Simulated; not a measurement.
# Fe5Y, a composed functional: a self-consistent calculation at fixed positions

Program: an electronic-structure code (development build), plane waves with its own PAW datasets. The cell is strained, with displaced atoms. It was generated, and needn't be a real material.

## Input

Lengths are in Å, energies in eV and positions fractional. Keys for the starting density, mixing and convergence are left out.

```yaml
crystal:
  lattice:
    - [2.459017, 4.342424, -0.007486]
    - [-2.371055, 4.291639, -0.088067]
    - [0.067178, -0.045992, 4.039572]
  atoms:
    - { symbol: Fe, position: [0.478106, 0.503218, 0.519236] }
    - { symbol: Fe, position: [0.493256, 0.016024, 0.482025] }
    - { symbol: Fe, position: [0.000543, 0.505247, 0.507161] }
    - { symbol: "Y", position: [0.007702, 0.988641, 0.968055] }
    - { symbol: Fe, position: [0.355815, 0.330094, 0.985548] }
    - { symbol: Fe, position: [0.702672, 0.63484, 0.996164] }
kpoints:
  mp_grid: { grid: [4, 4, 5], shift: [0.0, 0.0, 0.5] }
magnetization:
  spin_polarized: false
scf:
  occupations: { method: fermi_dirac, width: 0.0582 }
  lower_state_search: "off"
hamiltonian:
  pseudopotentials: { kind: paw }
  xc: { exchange: rpw86, correlation: none }
basis:
  ecutwfc: 420
```

## Result

- Free energy: -26195.7630 eV per cell, -4365.9605 eV per atom (its zero depends on the PAW datasets)
- Energy extrapolated to zero smearing: -26195.6691 eV per cell
- Valence electrons: 91
- k-points at the start of the run: 42
- Spin: not polarised

Electrons near each atom are the smooth valence density's integral over a sphere (radii in Å: Fe 1.40, Y 1.40). The spheres may overlap, only waves up to 11 Å⁻¹ are summed, and the values aren't ionic charges.

| Atom | Electrons |
|---|---|
| Fe 1 | 16.05 |
| Fe 2 | 16.02 |
| Fe 3 | 16.06 |
| Y 4 | 9.05 |
| Fe 5 | 16.05 |
| Fe 6 | 15.93 |

Long-wave Fourier components of the smooth valence density, as its integral over the cell times exp(-iG·r), in electrons:

| h k l | d, Å | Re | Im |
|---|---|---|---|
| 1 1 0 | 4.316 | -18.4 | 3.94 |
| 1 0 0 | 4.252 | -18.1 | -0.55 |
| 0 1 0 | 4.175 | -21.4 | -1.80 |
| 0 0 1 | 4.037 | -6.11 | 3.63 |
| 1 1 -1 | 2.982 | 7.03 | -4.21 |
| 0 1 -1 | 2.962 | 3.02 | 2.32 |
| 1 0 1 | 2.955 | 6.59 | 4.54 |
| 1 1 1 | 2.915 | 5.17 | 1.04 |
| 1 0 -1 | 2.901 | 4.99 | 3.03 |
| 0 1 1 | 2.846 | 3.68 | -3.27 |
| 2 1 0 | 2.495 | 13.9 | -7.62 |
| 1 2 0 | 2.449 | 13.9 | 1.01 |
| 1 -1 0 | 2.414 | 12.7 | -6.32 |
| 2 2 0 | 2.158 | 19.5 | 2.09 |

This state isn't known to be the ground state.
